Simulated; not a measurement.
# Yb7Sb6, PBE: a self-consistent calculation at fixed positions

Program: an electronic-structure code (development build), plane waves with its own PAW datasets. The cell is a crystal's, with a point defect. It was generated, and needn't be a real material.

## Input

Lengths are in Å, energies in eV and positions fractional. Keys for the starting density, mixing and convergence are left out.

```yaml
crystal:
  lattice:
    - [6.638343, 3.851041, 2.757305]
    - [-6.591908, 3.809172, 2.701597]
    - [0.033393, 0.066598, 8.092136]
  atoms:
    - { symbol: Yb, position: [0.988348, 0.010004, 0.353765] }
    - { symbol: Yb, position: [0.00261, 0.993822, 0.900967] }
    - { symbol: Yb, position: [0.112147, 0.594452, 0.12266] }
    - { symbol: Yb, position: [0.350418, 0.469466, 0.770142] }
    - { symbol: Yb, position: [0.489694, 0.820652, 0.242611] }
    - { symbol: Yb, position: [0.646748, 0.136935, 0.58153] }
    - { symbol: Yb, position: [0.465322, 0.351871, 0.245041] }
    - { symbol: Sb, position: [0.733038, 0.615473, 0.383147] }
    - { symbol: Sb, position: [0.366104, 0.119129, 0.013436] }
    - { symbol: Sb, position: [0.841705, 0.248339, 0.123515] }
    - { symbol: Sb, position: [0.219046, 0.85769, 0.64042] }
    - { symbol: Sb, position: [0.635606, 0.750319, 0.856048] }
    - { symbol: Sb, position: [0.127786, 0.3909, 0.487958] }
kpoints:
  mp_grid: { grid: [3, 3, 3], shift: [0.0, 0.0, 0.0] }
magnetization:
  spin_polarized: false
scf:
  occupations: { method: gaussian, width: 0.043 }
  lower_state_search: "off"
hamiltonian:
  pseudopotentials: { kind: paw }
  xc: pbe
basis:
  ecutwfc: 420
```

## Result

- Free energy: -135482.2639 eV per cell, -10421.7126 eV per atom (its zero depends on the PAW datasets)
- Energy extrapolated to zero smearing: -135482.2513 eV per cell
- Valence electrons: 258
- k-points at the start of the run: 14
- Spin: not polarised

Electrons near each atom are the smooth valence density's integral over a sphere (radii in Å: Yb 1.40, Sb 1.40). The spheres may overlap, only waves up to 11 Å⁻¹ are summed, and the values aren't ionic charges.

| Atom | Electrons |
|---|---|
| Yb 1 | 22.03 |
| Yb 2 | 21.99 |
| Yb 3 | 22.03 |
| Yb 4 | 22.02 |
| Yb 5 | 21.99 |
| Yb 6 | 21.97 |
| Yb 7 | 22.00 |
| Sb 8 | 13.23 |
| Sb 9 | 13.25 |
| Sb 10 | 13.22 |
| Sb 11 | 13.11 |
| Sb 12 | 13.20 |
| Sb 13 | 13.23 |

Long-wave Fourier components of the smooth valence density, as its integral over the cell times exp(-iG·r), in electrons:

| h k l | d, Å | Re | Im |
|---|---|---|---|
| 1 0 1 | 6.662 | 17.5 | -18.0 |
| 1 0 0 | 6.618 | -8.84 | -17.3 |
| 1 -1 0 | 6.615 | 21.1 | 22.0 |
| 0 1 1 | 6.605 | -3.27 | 19.7 |
| 0 1 0 | 6.582 | 12.5 | -5.07 |
| 0 0 1 | 6.551 | 4.93 | -30.6 |
| 1 1 1 | 4.703 | -17.4 | 7.56 |
| 1 -1 1 | 4.662 | 1.97 | 8.91 |
| 1 -1 -1 | 4.648 | 12.5 | -13.5 |
| 2 0 1 | 3.851 | 28.5 | -18.9 |
| 2 -1 1 | 3.839 | -9.89 | 9.98 |
| 1 1 2 | 3.833 | 5.64 | 3.20 |
| 2 -1 0 | 3.826 | 5.55 | 1.20 |
| 0 2 1 | 3.815 | 1.79 | 8.74 |

This state isn't known to be the ground state.
